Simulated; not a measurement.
# GeS, a composed functional: a self-consistent calculation at fixed positions

Program: an electronic-structure code (development build), plane waves with its own PAW datasets. The system is an isolated atom, molecule or cluster in a periodic box.

## Input

Lengths are in Å, energies in eV and positions fractional. Keys for the starting density, mixing and convergence are left out.

```yaml
crystal:
  lattice:
    - [11.37046, 0.0, 0.0]
    - [0.0, 11.37046, 0.0]
    - [0.0, 0.0, 11.37046]
  atoms:
    - { symbol: Ge, position: [0.5, 0.5, 0.420037335], spin: 2.0 }
    - { symbol: S, position: [0.5, 0.5, 0.579962665] }
kpoints:
  mp_grid: { grid: [1, 1, 1], shift: [0.0, 0.0, 0.0] }
magnetization:
  spin_polarized: true
scf:
  occupations: { method: fermi_dirac, width: 0.0216 }
hamiltonian:
  pseudopotentials: { kind: paw }
  xc: { exchange: { b88: 0.74, slater: 0.26 }, correlation: vwn5 }
basis:
  ecutwfc: 420
```

## Result

- Free energy: -5216.3266 eV per cell, -2608.1633 eV per atom (its zero depends on the PAW datasets)
- Energy extrapolated to zero smearing: -5216.3266 eV per cell
- Valence electrons: 20
- k-points at the start of the run: 1
- Spin: collinear, with every site's spin moment under 0.01 μB

Electrons near each atom are the smooth valence density's integral over a sphere (radii in Å: Ge 1.40, S 1.32). The spheres may overlap, only waves up to 11 Å⁻¹ are summed, and the values aren't ionic charges.

| Atom | Electrons |
|---|---|
| Ge 1 | 13.32 |
| S 2 | 5.68 |

Long-wave Fourier components of the smooth valence density, as its integral over the cell times exp(-iG·r), in electrons:

| h k l | d, Å | Re | Im |
|---|---|---|---|
| 0 0 1 | 11.370 | -16.8 | -3.66 |
| 0 1 0 | 11.370 | -19.2 | 0.00 |
| 1 0 0 | 11.370 | -19.2 | 0.00 |
| 0 1 1 | 8.040 | 16.1 | 3.65 |
| 0 1 -1 | 8.040 | 16.1 | -3.65 |
| 1 0 1 | 8.040 | 16.1 | 3.65 |
| 1 0 -1 | 8.040 | 16.1 | -3.65 |
| 1 1 0 | 8.040 | 18.5 | 0.00 |
| 1 -1 0 | 8.040 | 18.5 | 0.00 |
| 1 1 1 | 6.565 | -15.5 | -3.63 |
| 1 1 -1 | 6.565 | -15.5 | 3.63 |
| 1 -1 1 | 6.565 | -15.5 | -3.63 |
| 1 -1 -1 | 6.565 | -15.5 | 3.63 |
| 0 0 2 | 5.685 | 9.12 | 6.16 |

This state isn't known to be the ground state.
